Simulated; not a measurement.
# P2Tl2Sn8, PBE: a self-consistent calculation at fixed positions

Program: an electronic-structure code (development build), plane waves with its own PAW datasets. The cell is a known structure type with other elements put in, then strained and with its atoms displaced. It was generated, and needn't be a real material.

## Input

Lengths are in Å, energies in eV and positions fractional. Keys for the starting density, mixing and convergence are left out.

```yaml
crystal:
  lattice:
    - [3.48697, 5.225687, 0.10302]
    - [3.349926, -5.133383, -0.031712]
    - [-0.09346, -0.118937, -8.844049]
  atoms:
    - { symbol: P, position: [0.354572, 0.637132, 0.755502] }
    - { symbol: P, position: [0.645294, 0.36503, 0.251471] }
    - { symbol: Tl, position: [0.992614, 0.993478, 0.00424] }
    - { symbol: Tl, position: [0.003686, 0.99128, 0.500824] }
    - { symbol: Sn, position: [0.704961, 0.762233, 0.74803] }
    - { symbol: Sn, position: [0.294275, 0.239965, 0.252414] }
    - { symbol: Sn, position: [0.77056, 0.704702, 0.254501] }
    - { symbol: Sn, position: [0.226008, 0.29489, 0.753673] }
    - { symbol: Sn, position: [0.244637, 0.7643, 0.926771] }
    - { symbol: Sn, position: [0.753995, 0.243714, 0.420104] }
    - { symbol: Sn, position: [0.765629, 0.247446, 0.06968] }
    - { symbol: Sn, position: [0.246502, 0.755954, 0.566514] }
kpoints:
  mp_grid: { grid: [3, 3, 2], shift: [0.0, 0.5, 0.0] }
magnetization:
  spin_polarized: false
scf:
  occupations: { method: fermi_dirac }
  lower_state_search: "off"
hamiltonian:
  pseudopotentials: { kind: paw }
  xc: pbe
basis:
  ecutwfc: 420
```

## Result

- Free energy: -72561.4601 eV per cell, -6046.7883 eV per atom (its zero depends on the PAW datasets)
- Energy extrapolated to zero smearing: -72561.3606 eV per cell
- Valence electrons: 148
- k-points at the start of the run: 10
- Spin: not polarised

Electrons near each atom are the smooth valence density's integral over a sphere (radii in Å: P 1.39, Tl 1.40, Sn 1.40). The spheres may overlap, only waves up to 11 Å⁻¹ are summed, and the values aren't ionic charges.

| Atom | Electrons |
|---|---|
| P 1 | 7.27 |
| P 2 | 7.53 |
| Tl 3 | 11.65 |
| Tl 4 | 11.65 |
| Sn 5 | 12.69 |
| Sn 6 | 12.68 |
| Sn 7 | 12.89 |
| Sn 8 | 12.84 |
| Sn 9 | 12.77 |
| Sn 10 | 12.91 |
| Sn 11 | 12.68 |
| Sn 12 | 12.75 |

Long-wave Fourier components of the smooth valence density, as its integral over the cell times exp(-iG·r), in electrons:

| h k l | d, Å | Re | Im |
|---|---|---|---|
| 0 0 1 | 8.840 | -0.18 | -0.97 |
| 1 0 0 | 5.774 | 15.6 | 0.22 |
| 0 1 0 | 5.636 | 13.5 | 0.98 |
| 1 -1 0 | 5.177 | 15.8 | -0.40 |
| 1 0 -1 | 4.906 | -24.6 | 0.86 |
| 1 0 1 | 4.765 | 25.9 | 0.16 |
| 0 1 -1 | 4.758 | 25.2 | -1.40 |
| 0 1 1 | 4.746 | -24.7 | -0.75 |
| 1 -1 -1 | 4.519 | 20.3 | 0.86 |
| 0 0 2 | 4.420 | -3.77 | 2.19 |
| 1 -1 1 | 4.417 | -20.7 | 1.23 |
| 1 0 -2 | 3.565 | 22.6 | 0.17 |
| 0 1 -2 | 3.483 | 23.4 | 1.97 |
| 0 1 2 | 3.474 | 24.5 | 1.32 |

This state isn't known to be the ground state.
